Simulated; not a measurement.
# TeNi3C6, a composed functional: a self-consistent calculation at fixed positions

Program: an electronic-structure code (development build), plane waves with its own PAW datasets. The cell is a known structure type with other elements put in, at an estimated volume. It was generated, and needn't be a real material.

## Input

Lengths are in Å, energies in eV and positions fractional. Keys for the starting density, mixing and convergence are left out.

```yaml
crystal:
  lattice:
    - [2.548283, 4.413752, 0.0]
    - [-2.548283, 4.413752, 0.0]
    - [-2.548283, 1.471247, 4.5781]
  atoms:
    - { symbol: Te, position: [0.70847, 0.58306, 0.12551] }
    - { symbol: Ni, position: [0.50655, 0.9869, 0.51975] }
    - { symbol: Ni, position: [0.2144, 0.5712, 0.6432] }
    - { symbol: Ni, position: [0.01272, 0.97456, 0.03806] }
    - { symbol: C, position: [0.9143, 0.4711, 0.8535] }
    - { symbol: C, position: [0.6146, 0.0608, 0.8535] }
    - { symbol: C, position: [0.3246, 0.7611, 0.8535] }
    - { symbol: C, position: [0.4383, 0.7511, 0.3359] }
    - { symbol: C, position: [0.8106, 0.1024, 0.3359] }
    - { symbol: C, position: [0.087, 0.4747, 0.3359] }
kpoints:
  mp_grid: { grid: [3, 3, 2], shift: [0, 0, 0] }
magnetization:
  spin_polarized: false
scf:
  occupations: { method: fermi_dirac, width: 0.0634 }
hamiltonian:
  pseudopotentials: { kind: paw }
  xc: { preset: r2scan0, exx: 0.106 }
basis:
  ecutwfc: 500
```

## Result

The hybrid ran on the mesh above. Its free energy and density were then corrected to a 4×5×4 mesh, by adding the change that an r2SCAN run showed between the two meshes.

- Free energy: -26013.1957 eV per cell, -2601.3196 eV per atom (its zero depends on the PAW datasets)
- Valence electrons: 94
- k-points at the start of the run: 10
- Spin: not polarised

Electrons near each atom are the smooth valence density's integral over a sphere (radii in Å: Te 1.40, Ni 1.38, C 1.06). The spheres may overlap, only waves up to 11 Å⁻¹ are summed, and the values aren't ionic charges.

| Atom | Electrons |
|---|---|
| Te 1 | 15.82 |
| Ni 2 | 18.19 |
| Ni 3 | 18.09 |
| Ni 4 | 18.38 |
| C 5 | 3.74 |
| C 6 | 3.75 |
| C 7 | 3.75 |
| C 8 | 3.76 |
| C 9 | 3.76 |
| C 10 | 3.76 |

Long-wave Fourier components of the smooth valence density, as its integral over the cell times exp(-iG·r), in electrons:

| h k l | d, Å | Re | Im |
|---|---|---|---|
| 0 0 1 | 4.578 | -0.59 | 1.33 |
| 0 1 1 | 4.202 | 0.24 | -3.35 |
| 1 0 0 | 4.202 | 0.24 | -3.37 |
| 1 1 0 | 4.202 | 0.24 | 3.37 |
| 0 1 0 | 3.713 | 6.15 | 17.2 |
| 1 0 -1 | 3.713 | 6.14 | 17.2 |
| 1 1 1 | 3.713 | 6.14 | -17.2 |
| 1 1 -1 | 2.710 | 36.1 | -10.5 |
| 0 1 2 | 2.710 | 36.1 | 10.5 |
| 1 0 1 | 2.710 | 36.1 | 10.5 |
| 1 -1 -1 | 2.548 | 40.0 | -0.11 |
| 1 2 1 | 2.548 | 40.0 | -0.12 |
| 2 1 0 | 2.548 | 39.9 | 0.12 |
| 0 1 -1 | 2.332 | 3.23 | 5.41 |

This state isn't known to be the ground state.
